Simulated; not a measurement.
# Si2As2Ta2, PBE: a self-consistent calculation at fixed positions

Program: an electronic-structure code (development build), plane waves with its own PAW datasets. The cell is strained, with displaced atoms. It was generated, and needn't be a real material.

## Input

Lengths are in Å, energies in eV and positions fractional. Keys for the starting density, mixing and convergence are left out.

```yaml
crystal:
  lattice:
    - [3.536349, -0.049637, 0.069564]
    - [-0.049637, 3.571192, -0.021521]
    - [0.156205, -0.048325, 8.063974]
  atoms:
    - { symbol: Si, position: [0.985395, 0.054544, 0.991042] }
    - { symbol: Si, position: [0.486511, 0.487633, 0.990384] }
    - { symbol: As, position: [0.517937, 0.967518, 0.599137] }
    - { symbol: As, position: [0.003571, 0.559184, 0.406007] }
    - { symbol: Ta, position: [0.517597, 0.009845, 0.243233] }
    - { symbol: Ta, position: [0.040399, 0.464712, 0.731904] }
kpoints:
  mp_grid: { grid: [5, 5, 3], shift: [0.0, 0.0, 0.5] }
magnetization:
  spin_polarized: false
scf:
  occupations: { method: fermi_dirac }
  lower_state_search: "off"
hamiltonian:
  pseudopotentials: { kind: paw }
  xc: pbe
basis:
  ecutwfc: 420
```

## Result

- Free energy: -30850.4326 eV per cell, -5141.7388 eV per atom (its zero depends on the PAW datasets)
- Energy extrapolated to zero smearing: -30850.4051 eV per cell
- Valence electrons: 64
- k-points at the start of the run: 38
- Spin: not polarised

Electrons near each atom are the smooth valence density's integral over a sphere (radii in Å: Si 1.40, As 1.40, Ta 1.40). The spheres may overlap, only waves up to 11 Å⁻¹ are summed, and the values aren't ionic charges.

| Atom | Electrons |
|---|---|
| Si 1 | 3.77 |
| Si 2 | 3.73 |
| As 3 | 14.28 |
| As 4 | 14.22 |
| Ta 5 | 11.14 |
| Ta 6 | 11.27 |

Long-wave Fourier components of the smooth valence density, as its integral over the cell times exp(-iG·r), in electrons:

| h k l | d, Å | Re | Im |
|---|---|---|---|
| 0 0 1 | 8.059 | -17.2 | 0.69 |
| 0 0 2 | 4.029 | -4.93 | -2.50 |
| 0 1 0 | 3.570 | 0.60 | 3.35 |
| 1 0 0 | 3.533 | -0.12 | -0.10 |
| 1 0 1 | 3.283 | 0.44 | 1.55 |
| 0 1 -1 | 3.278 | -1.28 | -2.75 |
| 0 1 1 | 3.251 | 2.88 | -7.91 |
| 1 0 -1 | 3.191 | -3.06 | -2.32 |
| 1 0 2 | 2.709 | 1.77 | 17.8 |
| 0 1 -2 | 2.687 | 0.94 | 19.0 |
| 0 0 3 | 2.686 | 7.12 | 0.27 |
| 0 1 2 | 2.657 | -2.22 | -12.8 |
| 1 0 -2 | 2.607 | -0.14 | -15.3 |
| 1 -1 0 | 2.547 | -25.7 | 2.72 |

This state isn't known to be the ground state.
